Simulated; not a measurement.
# Ni3Gd, a composed functional: a self-consistent calculation at fixed positions

Program: an electronic-structure code (development build), plane waves with its own PAW datasets. The cell is a known structure type with other elements put in, at an estimated volume. It was generated, and needn't be a real material.

## Input

Lengths are in Å, energies in eV and positions fractional. Keys for the starting density, mixing and convergence are left out.

```yaml
crystal:
  lattice:
    - [3.82618, 0.0, 0.0]
    - [0.0, 3.82618, 0.0]
    - [0.0, 0.0, 3.82618]
  atoms:
    - { symbol: Ni, position: [0.0, 0.5, 0.5], spin: 2.0 }
    - { symbol: Ni, position: [0.5, 0.0, 0.5], spin: -2.0 }
    - { symbol: Ni, position: [0.5, 0.5, 0.0], spin: 2.0 }
    - { symbol: Gd, position: [0.0, 0.0, 0.0], spin: -7.0 }
kpoints:
  mp_grid: { grid: [5, 5, 5], shift: [0, 0, 0] }
magnetization:
  spin_polarized: true
scf:
  occupations: { method: fermi_dirac, width: 0.0334 }
hamiltonian:
  pseudopotentials: { kind: paw }
  xc:
    exchange: pbe
    correlation: pbe
    exx: { coeff: 0.12, omega: 0.15 }
basis:
  ecutwfc: 420
```

## Result

- Free energy: -26850.2800 eV per cell, -6712.5700 eV per atom (its zero depends on the PAW datasets)
- Energy extrapolated to zero smearing: -26850.2763 eV per cell
- Valence electrons: 72
- k-points at the start of the run: 18
- Spin: collinear
- Total spin moment of the cell: about -6.6 μB

Electrons near each atom are the smooth valence density's integral over a sphere (radii in Å: Ni 1.38, Gd 1.40). The spheres may overlap, only waves up to 11 Å⁻¹ are summed, and the values aren't ionic charges. The spin moments are the program's own, from other spheres that don't overlap.

| Atom | Electrons | Spin moment, μB |
|---|---|---|
| Ni 1 | 17.77 | 0.24 |
| Ni 2 | 17.77 | 0.21 |
| Ni 3 | 17.77 | 0.24 |
| Gd 4 | 16.23 | -7.00 |

Long-wave Fourier components of the smooth valence density, as its integral over the cell times exp(-iG·r), in electrons:

| h k l | d, Å | Re | Im |
|---|---|---|---|
| 0 0 1 | 3.826 | -2.57 | 0.00 |
| 0 1 0 | 3.826 | -2.56 | 0.00 |
| 1 0 0 | 3.826 | -2.57 | 0.00 |
| 0 1 1 | 2.705 | -3.46 | 0.00 |
| 0 1 -1 | 2.705 | -3.46 | 0.00 |
| 1 0 1 | 2.705 | -3.46 | 0.00 |
| 1 0 -1 | 2.705 | -3.46 | 0.00 |
| 1 1 0 | 2.705 | -3.46 | 0.00 |
| 1 -1 0 | 2.705 | -3.46 | 0.00 |
| 1 1 1 | 2.209 | 41.5 | 0.00 |
| 1 1 -1 | 2.209 | 41.5 | 0.00 |
| 1 -1 1 | 2.209 | 41.5 | 0.00 |
| 1 -1 -1 | 2.209 | 41.5 | 0.00 |
| 0 0 2 | 1.913 | 36.3 | 0.00 |

This state isn't known to be the ground state.
